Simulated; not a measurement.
# Sr8Mn4O16, a composed functional: a self-consistent calculation at fixed positions

Program: an electronic-structure code (development build), plane waves with its own PAW datasets. The cell is strained, with displaced atoms. It was generated, and needn't be a real material.

## Input

Lengths are in Å, energies in eV and positions fractional. Keys for the starting density, mixing and convergence are left out.

```yaml
crystal:
  lattice:
    - [0.000367, 7.610969, 0.002645]
    - [7.606499, 0.000367, 0.003758]
    - [1.898617, 1.900652, -6.275806]
  atoms:
    - { symbol: Sr, position: [0.192006, 0.168843, 0.283718] }
    - { symbol: Sr, position: [0.185619, 0.674505, 0.299761] }
    - { symbol: Sr, position: [0.684117, 0.182241, 0.285081] }
    - { symbol: Sr, position: [0.694846, 0.659772, 0.282265] }
    - { symbol: Sr, position: [0.306648, 0.328028, 0.721996] }
    - { symbol: Sr, position: [0.298907, 0.820833, 0.706364] }
    - { symbol: Sr, position: [0.825865, 0.329973, 0.727091] }
    - { symbol: Sr, position: [0.825931, 0.813827, 0.69183] }
    - { symbol: Mn, position: [0.993944, 0.989143, 0.027323] }
    - { symbol: Mn, position: [0.987237, 0.502097, 0.98823] }
    - { symbol: Mn, position: [0.500652, 0.990456, 0.017713] }
    - { symbol: Mn, position: [0.514927, 0.493737, 0.998198] }
    - { symbol: O, position: [0.283231, 0.996277, 0.003035] }
    - { symbol: O, position: [0.255264, 0.510313, 0.999907] }
    - { symbol: O, position: [0.734858, 0.997005, 0.996139] }
    - { symbol: O, position: [0.763044, 0.48409, 0.007495] }
    - { symbol: O, position: [0.996659, 0.246712, 0.976124] }
    - { symbol: O, position: [0.999012, 0.741996, 0.994809] }
    - { symbol: O, position: [0.505634, 0.238594, 0.984193] }
    - { symbol: O, position: [0.498412, 0.750428, 0.012859] }
    - { symbol: O, position: [0.083436, 0.066713, 0.671157] }
    - { symbol: O, position: [0.085195, 0.55916, 0.674024] }
    - { symbol: O, position: [0.602533, 0.067771, 0.688421] }
    - { symbol: O, position: [0.581415, 0.569494, 0.694921] }
    - { symbol: O, position: [0.406173, 0.410502, 0.321416] }
    - { symbol: O, position: [0.435028, 0.934931, 0.31281] }
    - { symbol: O, position: [0.920979, 0.431401, 0.327819] }
    - { symbol: O, position: [0.91089, 0.917058, 0.291862] }
kpoints:
  mp_grid: { grid: [3, 3, 3], shift: [0.5, 0.0, 0.0] }
magnetization:
  spin_polarized: false
scf:
  occupations: { method: fermi_dirac, width: 0.0459 }
  lower_state_search: "off"
hamiltonian:
  pseudopotentials: { kind: paw }
  xc: { exchange: rpw86, correlation: lda }
basis:
  ecutwfc: 420
```

## Result

- Free energy: -54116.9696 eV per cell, -1932.7489 eV per atom (its zero depends on the PAW datasets)
- Energy extrapolated to zero smearing: -54116.8920 eV per cell
- Valence electrons: 236
- k-points at the start of the run: 14
- Spin: not polarised

Electrons near each atom are the smooth valence density's integral over a sphere (radii in Å: Sr 1.40, Mn 1.40, O 0.95). The spheres may overlap, only waves up to 11 Å⁻¹ are summed, and the values aren't ionic charges.

| Atom | Electrons |
|---|---|
| Sr 1 | 8.14 |
| Sr 2 | 8.15 |
| Sr 3 | 8.14 |
| Sr 4 | 8.16 |
| Sr 5 | 8.15 |
| Sr 6 | 8.13 |
| Sr 7 | 8.22 |
| Sr 8 | 8.10 |
| Mn 9 | 15.76 |
| Mn 10 | 16.02 |
| Mn 11 | 16.93 |
| Mn 12 | 15.40 |
| O 13 | 5.82 |
| O 14 | 5.71 |
| O 15 | 5.78 |
| O 16 | 5.90 |
| O 17 | 5.79 |
| O 18 | 5.79 |
| O 19 | 5.79 |
| O 20 | 5.75 |
| O 21 | 5.66 |
| O 22 | 5.74 |
| O 23 | 5.64 |
| O 24 | 5.70 |
| O 25 | 5.67 |
| O 26 | 5.73 |
| O 27 | 5.66 |
| O 28 | 5.83 |

Long-wave Fourier components of the smooth valence density, as its integral over the cell times exp(-iG·r), in electrons:

| h k l | d, Å | Re | Im |
|---|---|---|---|
| 1 0 0 | 7.285 | 1.02 | 3.13 |
| 0 1 0 | 7.282 | -1.62 | 0.87 |
| 0 0 1 | 6.277 | 65.4 | -1.88 |
| 1 0 1 | 5.629 | -2.42 | 6.97 |
| 0 1 1 | 5.626 | 2.10 | -5.88 |
| 1 -1 0 | 5.380 | -4.01 | -3.85 |
| 1 1 0 | 4.948 | -2.86 | 0.57 |
| 1 1 1 | 4.943 | 0.40 | -1.32 |
| 1 0 -1 | 4.193 | -3.53 | 1.52 |
| 0 1 -1 | 4.193 | -0.93 | 5.40 |
| 1 -1 1 | 4.085 | -4.73 | -3.59 |
| 1 -1 -1 | 4.085 | -0.52 | -0.01 |
| 2 0 0 | 3.643 | 32.9 | 2.33 |
| 2 0 1 | 3.641 | 46.1 | 1.92 |

This state isn't known to be the ground state.
